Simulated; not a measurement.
# Tl4Au4Fe, PBE: a self-consistent calculation at fixed positions

Program: an electronic-structure code (development build), plane waves with its own PAW datasets. The cell is a crystal's, with a point defect. It was generated, and needn't be a real material.

## Input

Lengths are in Å, energies in eV and positions fractional. Keys for the starting density, mixing and convergence are left out.

```yaml
crystal:
  lattice:
    - [-3.943258, 3.981808, 3.463801]
    - [3.890542, -4.07629, 3.511852]
    - [3.90306, 4.036092, -3.572501]
  atoms:
    - { symbol: Tl, position: [0.246628, 0.258071, 0.99136] }
    - { symbol: Tl, position: [0.744382, 0.745094, 0.998126] }
    - { symbol: Tl, position: [0.759862, 0.25102, 0.507378] }
    - { symbol: Tl, position: [0.263272, 0.757688, 0.514442] }
    - { symbol: Au, position: [0.670344, 0.176451, 0.86136] }
    - { symbol: Au, position: [0.178956, 0.330844, 0.508919] }
    - { symbol: Au, position: [0.325037, 0.811792, 0.135493] }
    - { symbol: Au, position: [0.806307, 0.658225, 0.491975] }
    - { symbol: Fe, position: [0.382289, 0.14133, 0.560327] }
kpoints:
  mp_grid: { grid: [4, 4, 3], shift: [0.0, 0.5, 0.0] }
magnetization:
  spin_polarized: false
scf:
  occupations: { method: fermi_dirac }
  lower_state_search: "off"
hamiltonian:
  pseudopotentials: { kind: paw }
  xc: pbe
basis:
  ecutwfc: 420
```

## Result

- Free energy: -102847.7644 eV per cell, -11427.5294 eV per atom (its zero depends on the PAW datasets)
- Energy extrapolated to zero smearing: -102847.6544 eV per cell
- Valence electrons: 144
- k-points at the start of the run: 24
- Spin: not polarised

Electrons near each atom are the smooth valence density's integral over a sphere (radii in Å: Tl 1.40, Au 1.40, Fe 1.40). The spheres may overlap, only waves up to 11 Å⁻¹ are summed, and the values aren't ionic charges.

| Atom | Electrons |
|---|---|
| Tl 1 | 11.16 |
| Tl 2 | 11.16 |
| Tl 3 | 11.59 |
| Tl 4 | 11.73 |
| Au 5 | 18.03 |
| Au 6 | 18.04 |
| Au 7 | 17.79 |
| Au 8 | 17.78 |
| Fe 9 | 16.56 |

Long-wave Fourier components of the smooth valence density, as its integral over the cell times exp(-iG·r), in electrons:

| h k l | d, Å | Re | Im |
|---|---|---|---|
| 1 -1 0 | 5.617 | -12.6 | -11.7 |
| 0 0 1 | 5.558 | -24.7 | 7.73 |
| 0 1 -1 | 5.333 | -12.2 | 7.19 |
| 1 0 -1 | 5.237 | 3.11 | 12.1 |
| 1 0 0 | 5.191 | -13.3 | -9.18 |
| 0 1 0 | 5.157 | 5.22 | -11.0 |
| 1 -1 1 | 4.008 | 4.07 | 11.8 |
| 1 -1 -1 | 3.896 | -5.71 | 12.7 |
| 1 1 -1 | 3.486 | 32.7 | 6.86 |
| 1 -2 1 | 3.207 | 28.8 | 8.75 |
| 0 1 -2 | 3.204 | -24.1 | -2.22 |
| 2 -1 0 | 3.162 | 28.6 | 9.63 |
| 1 0 -2 | 3.154 | 33.9 | -11.2 |
| 2 -1 -1 | 3.144 | -20.3 | -5.89 |

This state isn't known to be the ground state.
